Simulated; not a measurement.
# LuAl8Rh4, r2SCAN: a self-consistent calculation at fixed positions

Program: an electronic-structure code (development build), plane waves with its own PAW datasets. The cell is a known structure type with other elements put in, then strained and with its atoms displaced. It was generated, and needn't be a real material.

## Input

Lengths are in Å, energies in eV and positions fractional. Keys for the starting density, mixing and convergence are left out.

```yaml
crystal:
  lattice:
    - [0.020702, -0.01236, 5.165322]
    - [4.44109, -4.417377, 2.611257]
    - [4.451124, 4.448113, -2.575445]
  atoms:
    - { symbol: Lu, position: [0.952587, 0.988276, 0.96452] }
    - { symbol: Al, position: [0.579578, 0.725652, 0.768898] }
    - { symbol: Al, position: [0.302941, 0.202142, 0.811199] }
    - { symbol: Al, position: [0.470007, 0.207644, 0.207782] }
    - { symbol: Al, position: [0.786032, 0.77544, 0.187654] }
    - { symbol: Al, position: [0.008451, 0.32918, 0.349247] }
    - { symbol: Al, position: [0.360735, 0.664845, 0.27859] }
    - { symbol: Al, position: [0.941494, 0.645686, 0.651212] }
    - { symbol: Al, position: [0.610106, 0.338462, 0.655782] }
    - { symbol: Rh, position: [0.500205, 0.015034, 0.559543] }
    - { symbol: Rh, position: [0.494447, 0.466033, 0.007378] }
    - { symbol: Rh, position: [0.049999, 0.959516, 0.495938] }
    - { symbol: Rh, position: [0.024742, 0.484213, 0.960434] }
kpoints:
  mp_grid: { grid: [4, 3, 3], shift: [0.5, 0.5, 0.5] }
magnetization:
  spin_polarized: false
scf:
  occupations: { method: gaussian, width: 0.1491 }
  lower_state_search: "off"
hamiltonian:
  pseudopotentials: { kind: paw }
  xc: r2scan
basis:
  ecutwfc: 500
```

## Result

- Free energy: -44732.7552 eV per cell, -3440.9812 eV per atom (its zero depends on the PAW datasets)
- Energy extrapolated to zero smearing: -44732.7228 eV per cell
- Valence electrons: 117
- k-points at the start of the run: 18
- Spin: not polarised

Electrons near each atom are the smooth valence density's integral over a sphere (radii in Å: Lu 1.40, Al 1.40, Rh 1.40). The spheres may overlap, only waves up to 11 Å⁻¹ are summed, and the values aren't ionic charges.

| Atom | Electrons |
|---|---|
| Lu 1 | 22.98 |
| Al 2 | 2.85 |
| Al 3 | 2.90 |
| Al 4 | 2.38 |
| Al 5 | 2.33 |
| Al 6 | 2.10 |
| Al 7 | 2.37 |
| Al 8 | 2.54 |
| Al 9 | 2.27 |
| Rh 10 | 16.80 |
| Rh 11 | 16.86 |
| Rh 12 | 16.48 |
| Rh 13 | 17.06 |

Long-wave Fourier components of the smooth valence density, as its integral over the cell times exp(-iG·r), in electrons:

| h k l | d, Å | Re | Im |
|---|---|---|---|
| 0 0 1 | 6.296 | 21.0 | 13.0 |
| 0 1 0 | 6.252 | 19.1 | -0.70 |
| 1 1 0 | 4.482 | 15.7 | 12.5 |
| 1 1 -1 | 4.471 | 17.9 | 17.3 |
| 1 0 0 | 4.452 | 16.8 | 0.07 |
| 1 0 -1 | 4.451 | 18.6 | 4.82 |
| 0 1 1 | 4.446 | -30.2 | 1.35 |
| 0 1 -1 | 4.426 | -31.2 | -10.6 |
| 1 1 1 | 3.162 | 13.2 | 5.07 |
| 1 2 0 | 3.158 | 17.1 | 7.77 |
| 1 1 -2 | 3.151 | 20.1 | 0.42 |
| 1 2 -1 | 3.151 | 17.1 | -4.11 |
| 1 0 1 | 3.148 | 13.8 | 8.50 |
| 0 0 2 | 3.148 | 52.9 | 4.29 |

This state isn't known to be the ground state.
